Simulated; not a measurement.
# NaZn4As3, a composed functional: a self-consistent calculation at fixed positions

Program: an electronic-structure code (development build), plane waves with its own PAW datasets. The cell is strained, with displaced atoms. It was generated, and needn't be a real material.

## Input

Lengths are in Å, energies in eV and positions fractional. Keys for the starting density, mixing and convergence are left out.

```yaml
crystal:
  lattice:
    - [2.088748, 3.65004, 0.062933]
    - [-2.068314, 3.638242, 0.061236]
    - [-0.002354, -2.241094, 11.058722]
  atoms:
    - { symbol: Na, position: [0.484933, 0.523509, 0.490417] }
    - { symbol: Zn, position: [0.057656, 0.091446, 0.266392] }
    - { symbol: Zn, position: [0.903696, 0.938679, 0.717268] }
    - { symbol: Zn, position: [0.338396, 0.277301, 0.903053] }
    - { symbol: Zn, position: [0.703583, 0.710368, 0.08632] }
    - { symbol: As, position: [0.24531, 0.198063, 0.686757] }
    - { symbol: As, position: [0.780885, 0.748643, 0.342241] }
    - { symbol: As, position: [0.962573, 0.023614, 0.006543] }
kpoints:
  mp_grid: { grid: [3, 3, 1], shift: [0, 0, 0] }
magnetization:
  spin_polarized: false
scf:
  occupations: { method: gaussian, width: 0.0551 }
hamiltonian:
  pseudopotentials: { kind: paw }
  xc: { exchange: pbe, correlation: pbe, exx: { coeff: 0.052 } }
basis:
  ecutwfc: 420
```

## Result

The hybrid ran on the mesh above. Its free energy and density were then corrected to a 5×5×2 mesh, by adding the change that a PBE run showed between the two meshes.

- Free energy: -29333.1960 eV per cell, -3666.6495 eV per atom (its zero depends on the PAW datasets)
- Valence electrons: 102
- k-points at the start of the run: 5
- Spin: not polarised

Electrons near each atom are the smooth valence density's integral over a sphere (radii in Å: Na 1.40, Zn 1.40, As 1.40). The spheres may overlap, only waves up to 11 Å⁻¹ are summed, and the values aren't ionic charges.

| Atom | Electrons |
|---|---|
| Na 1 | 8.27 |
| Zn 2 | 11.20 |
| Zn 3 | 11.35 |
| Zn 4 | 11.23 |
| Zn 5 | 11.17 |
| As 6 | 14.28 |
| As 7 | 14.10 |
| As 8 | 14.17 |

Long-wave Fourier components of the smooth valence density, as its integral over the cell times exp(-iG·r), in electrons:

| h k l | d, Å | Re | Im |
|---|---|---|---|
| 0 0 1 | 11.095 | 8.09 | 0.54 |
| 0 0 2 | 5.548 | -5.09 | 1.14 |
| 0 0 3 | 3.698 | 31.5 | -7.85 |
| 1 1 -1 | 3.608 | 15.8 | 3.65 |
| 1 0 0 | 3.605 | 15.0 | 4.71 |
| 0 1 0 | 3.587 | 19.9 | -1.70 |
| 1 1 0 | 3.584 | -7.58 | 0.42 |
| 1 0 -1 | 3.524 | -12.2 | 6.07 |
| 0 1 -1 | 3.509 | -9.48 | -8.96 |
| 1 0 1 | 3.340 | 27.2 | -1.97 |
| 0 1 1 | 3.325 | 30.4 | -0.41 |
| 1 1 -2 | 3.296 | 22.8 | 5.37 |
| 1 1 1 | 3.242 | -14.8 | 0.15 |
| 1 0 -2 | 3.157 | -15.0 | 8.18 |

This state isn't known to be the ground state.
